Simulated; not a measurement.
# Se4In2Tl2, PBE: a self-consistent calculation at fixed positions

Program: an electronic-structure code (development build), plane waves with its own PAW datasets. The cell is strained, with displaced atoms. It was generated, and needn't be a real material.

## Input

Lengths are in Å, energies in eV and positions fractional. Keys for the starting density, mixing and convergence are left out.

```yaml
crystal:
  lattice:
    - [-4.090333, 4.005561, 3.41186]
    - [4.076505, -4.013419, 3.404846]
    - [4.070452, 3.993538, -3.421093]
  atoms:
    - { symbol: Se, position: [0.626825, 0.152172, 0.814873] }
    - { symbol: Se, position: [0.170198, 0.352529, 0.497675] }
    - { symbol: Se, position: [0.294084, 0.81945, 0.12813] }
    - { symbol: Se, position: [0.831381, 0.678369, 0.51553] }
    - { symbol: In, position: [0.265156, 0.254569, 0.001272] }
    - { symbol: In, position: [0.754328, 0.762976, 0.991857] }
    - { symbol: Tl, position: [0.738425, 0.236146, 0.479997] }
    - { symbol: Tl, position: [0.233263, 0.716715, 0.494212] }
kpoints:
  mp_grid: { grid: [4, 4, 3], shift: [0.0, 0.0, 0.5] }
magnetization:
  spin_polarized: false
scf:
  occupations: { method: cold, width: 0.025 }
  lower_state_search: "off"
hamiltonian:
  pseudopotentials: { kind: paw }
  xc: pbe
basis:
  ecutwfc: 420
```

## Result

- Free energy: -55960.4248 eV per cell, -6995.0531 eV per atom (its zero depends on the PAW datasets)
- Energy extrapolated to zero smearing: -55960.4248 eV per cell
- Valence electrons: 116
- k-points at the start of the run: 26
- Spin: not polarised

Electrons near each atom are the smooth valence density's integral over a sphere (radii in Å: Se 1.40, In 1.40, Tl 1.40). The spheres may overlap, only waves up to 11 Å⁻¹ are summed, and the values aren't ionic charges.

| Atom | Electrons |
|---|---|
| Se 1 | 15.03 |
| Se 2 | 15.25 |
| Se 3 | 14.94 |
| Se 4 | 15.01 |
| In 5 | 11.24 |
| In 6 | 11.24 |
| Tl 7 | 11.41 |
| Tl 8 | 11.60 |

Long-wave Fourier components of the smooth valence density, as the integral over the cell of the density times exp(-iG·r), in electrons:

| h k l | d, Å | Re | Im |
|---|---|---|---|
| 1 -1 0 | 5.722 | -13.6 | -2.12 |
| 0 0 1 | 5.694 | -12.3 | 2.72 |
| 1 0 -1 | 5.238 | -1.14 | 0.38 |
| 0 1 0 | 5.218 | -1.17 | 2.46 |
| 0 1 -1 | 5.194 | 6.77 | 0.27 |
| 1 0 0 | 5.182 | -0.44 | -3.41 |
| 1 -1 -1 | 4.073 | 8.41 | -4.48 |
| 1 -1 1 | 3.999 | 11.4 | -4.50 |
| 1 1 -1 | 3.408 | 15.1 | 2.17 |
| 2 -1 -1 | 3.212 | -33.1 | -5.14 |
| 1 -2 0 | 3.205 | -30.8 | -5.37 |
| 1 0 -2 | 3.205 | 33.0 | -1.92 |
| 0 1 1 | 3.193 | 32.6 | 4.58 |
| 1 -2 1 | 3.182 | 31.6 | 6.20 |

This state isn't known to be the ground state.
